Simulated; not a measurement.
# TbCd, r2SCAN: a self-consistent calculation at fixed positions

Program: an electronic-structure code (development build), plane waves with its own PAW datasets. The cell is a known structure type with other elements put in, at an estimated volume. It was generated, and needn't be a real material.

## Input

Lengths are in Å, energies in eV and positions fractional. Keys for the starting density, mixing and convergence are left out.

```yaml
crystal:
  lattice:
    - [0.0, 2.846823, 2.846823]
    - [2.846823, 0.0, 2.846823]
    - [2.846823, 2.846823, 0.0]
  atoms:
    - { symbol: Tb, position: [0.0, 0.0, 0.0] }
    - { symbol: Cd, position: [0.5, 0.5, 0.5] }
kpoints:
  mp_grid: { grid: [6, 6, 6], shift: [0.0, 0.0, 0.0] }
magnetization:
  spin_polarized: false
scf:
  occupations: { method: fermi_dirac, width: 0.0199 }
  lower_state_search: standard
hamiltonian:
  pseudopotentials: { kind: paw }
  xc: r2scan
basis:
  ecutwfc: 500
```

## Result

- Free energy: -18218.5581 eV per cell, -9109.2791 eV per atom (its zero depends on the PAW datasets)
- Energy extrapolated to zero smearing: -18218.5535 eV per cell
- Valence electrons: 39
- k-points at the start of the run: 112 (the crystal's symmetry wasn't imposed)
- Spin: not polarised

Electrons near each atom are the smooth valence density's integral over a sphere (radii in Å: Tb 1.40, Cd 1.40). The spheres may overlap, only waves up to 11 Å⁻¹ are summed, and the values aren't ionic charges.

| Atom | Electrons |
|---|---|
| Tb 1 | 16.92 |
| Cd 2 | 19.08 |

Long-wave Fourier components of the smooth valence density, as its integral over the cell times exp(-iG·r), in electrons:

| h k l | d, Å | Re | Im |
|---|---|---|---|
| 1 1 1 | 3.287 | -1.90 | 0.00 |
| 0 1 0 | 3.287 | -1.90 | 0.00 |
| 1 0 0 | 3.287 | -1.90 | 0.00 |
| 0 0 1 | 3.287 | -1.90 | 0.00 |
| 0 1 1 | 2.847 | 24.0 | 0.00 |
| 1 0 1 | 2.847 | 24.0 | 0.00 |
| 1 1 0 | 2.847 | 24.0 | 0.00 |
| 1 1 2 | 2.013 | 17.1 | 0.00 |
| 1 2 1 | 2.013 | 17.1 | 0.00 |
| 1 -1 0 | 2.013 | 17.1 | 0.00 |
| 2 1 1 | 2.013 | 17.1 | 0.00 |
| 0 1 -1 | 2.013 | 17.1 | 0.00 |
| 1 0 -1 | 2.013 | 17.1 | 0.00 |
| 1 2 2 | 1.717 | -1.30 | 0.00 |

This state isn't known to be the ground state.
